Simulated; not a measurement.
# Te8B3SiBa2, a composed functional: a self-consistent calculation at fixed positions

Program: an electronic-structure code (development build), plane waves with its own PAW datasets. The cell is a crystal's, with a point defect. It was generated, and needn't be a real material.

## Input

Lengths are in Å, energies in eV and positions fractional. Keys for the starting density, mixing and convergence are left out.

```yaml
crystal:
  lattice:
    - [7.214712, -0.004002, -0.016281]
    - [3.612082, -8.530822, -0.019025]
    - [2.355566, -0.009108, -6.106173]
  atoms:
    - { symbol: Te, position: [0.264922, 0.033981, 0.743135] }
    - { symbol: Te, position: [0.297145, 0.953938, 0.247754] }
    - { symbol: B, position: [0.873613, 0.734201, 0.612085] }
    - { symbol: B, position: [0.600349, 0.263296, 0.10033] }
    - { symbol: Si, position: [0.446547, 0.02851, 0.953035] }
    - { symbol: B, position: [0.460212, 0.987657, 0.475269] }
    - { symbol: Te, position: [0.429647, 0.274079, 0.950655] }
    - { symbol: Te, position: [0.74518, 0.700112, 0.440957] }
    - { symbol: Ba, position: [0.8523, 0.332631, 0.563431] }
    - { symbol: Ba, position: [0.206682, 0.679277, 0.034648] }
    - { symbol: Te, position: [0.688021, 0.145603, 0.347033] }
    - { symbol: Te, position: [0.786227, 0.898808, 0.85154] }
    - { symbol: Te, position: [0.163074, 0.568057, 0.566769] }
    - { symbol: Te, position: [0.748256, 0.415371, 0.070707] }
kpoints:
  mp_grid: { grid: [3, 2, 3], shift: [0.5, 0.5, 0.5] }
magnetization:
  spin_polarized: false
scf:
  occupations: { method: fermi_dirac, width: 0.0472 }
  lower_state_search: "off"
hamiltonian:
  pseudopotentials: { kind: paw }
  xc: { exchange: rpbe, correlation: pbe }
basis:
  ecutwfc: 420
```

## Result

- Free energy: -68928.9444 eV per cell, -4923.4960 eV per atom (its zero depends on the PAW datasets)
- Energy extrapolated to zero smearing: -68928.9279 eV per cell
- Valence electrons: 161
- k-points at the start of the run: 9
- Spin: not polarised

Electrons near each atom are the smooth valence density's integral over a sphere (radii in Å: Te 1.40, B 1.15, Si 1.40, Ba 1.40). The spheres may overlap, only waves up to 11 Å⁻¹ are summed, and the values aren't ionic charges.

| Atom | Electrons |
|---|---|
| Te 1 | 14.84 |
| Te 2 | 14.62 |
| B 3 | 3.53 |
| B 4 | 3.71 |
| Si 5 | 5.20 |
| B 6 | 3.14 |
| Te 7 | 14.81 |
| Te 8 | 14.57 |
| Ba 9 | 7.43 |
| Ba 10 | 7.38 |
| Te 11 | 14.40 |
| Te 12 | 14.57 |
| Te 13 | 14.37 |
| Te 14 | 14.38 |

Long-wave Fourier components of the smooth valence density, as its integral over the cell times exp(-iG·r), in electrons:

| h k l | d, Å | Re | Im |
|---|---|---|---|
| 0 1 0 | 8.529 | 14.1 | -3.90 |
| 1 1 0 | 6.257 | -11.4 | 8.47 |
| 1 0 0 | 6.256 | -12.4 | 9.83 |
| 0 0 1 | 6.101 | 0.88 | 0.46 |
| 1 1 1 | 5.367 | 0.37 | -10.9 |
| 1 0 1 | 5.359 | -4.23 | 5.55 |
| 0 1 1 | 4.968 | 0.32 | -14.7 |
| 0 1 -1 | 4.956 | 8.23 | -19.9 |
| 1 2 0 | 4.342 | -10.6 | -29.3 |
| 1 -1 0 | 4.342 | -20.3 | -31.2 |
| 0 2 0 | 4.264 | 7.66 | -0.55 |
| 1 2 1 | 4.013 | -13.2 | 5.19 |
| 1 -1 1 | 4.003 | 2.38 | 2.09 |
| 1 0 -1 | 3.779 | -26.0 | -13.2 |

This state isn't known to be the ground state.
